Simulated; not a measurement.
# Sn2, r2SCAN with spin-orbit coupling: a self-consistent calculation at fixed positions

Program: an electronic-structure code (development build), plane waves with its own PAW datasets. The cell is strained, with displaced atoms. It was generated, and needn't be a real material.

## Input

Lengths are in Å, energies in eV and positions fractional. Keys for the starting density, mixing and convergence are left out.

```yaml
crystal:
  lattice:
    - [-0.091471, 3.096611, 3.117828]
    - [3.339956, -0.118685, 3.145042]
    - [3.272883, 3.056752, -0.051612]
  atoms:
    - { symbol: Sn, position: [0.958127, 0.010483, 0.024108] }
    - { symbol: Sn, position: [0.28686, 0.27158, 0.255652] }
kpoints:
  mp_grid: { grid: [5, 5, 5], shift: [0.0, 0.0, 0.0] }
magnetization:
  noncollinear: true
  spin_orbit: true
scf:
  occupations: { method: fermi_dirac }
hamiltonian:
  pseudopotentials: { kind: paw_fr }
  xc: r2scan
basis:
  ecutwfc: 500
```

## Result

- Free energy: -12056.3371 eV per cell, -6028.1686 eV per atom (its zero depends on the PAW datasets)
- Energy extrapolated to zero smearing: -12056.3280 eV per cell
- Valence electrons: 28
- k-points at the start of the run: 63
- Spin: spinor wavefunctions, with every site's spin moment under 0.01 μB

Electrons near each atom are the smooth valence density's integral over a sphere (radii in Å: Sn 1.40). The spheres may overlap, only waves up to 11 Å⁻¹ are summed, and the values aren't ionic charges.

| Atom | Electrons |
|---|---|
| Sn 1 | 12.36 |
| Sn 2 | 12.36 |

Long-wave Fourier components of the smooth valence density, as its integral over the cell times exp(-iG·r), in electrons:

| h k l | d, Å | Re | Im |
|---|---|---|---|
| 0 1 0 | 3.789 | 8.39 | -10.3 |
| 1 0 0 | 3.742 | 7.14 | -6.92 |
| 0 0 1 | 3.688 | 9.09 | -11.0 |
| 1 1 1 | 3.607 | 13.0 | 9.06 |
| 0 1 1 | 3.349 | -0.08 | -0.40 |
| 1 1 0 | 3.156 | 0.40 | 4.70 |
| 1 0 1 | 3.132 | 0.25 | 3.16 |
| 1 -1 0 | 2.346 | 12.3 | 1.44 |
| 1 0 -1 | 2.307 | 11.8 | 1.29 |
| 1 2 1 | 2.287 | 11.5 | -3.29 |
| 0 1 -1 | 2.252 | 12.1 | -0.09 |
| 1 1 2 | 2.234 | 11.4 | -3.19 |
| 2 1 1 | 2.196 | 10.3 | -1.69 |
| 0 2 1 | 2.024 | 6.60 | 3.52 |

This state isn't known to be the ground state.
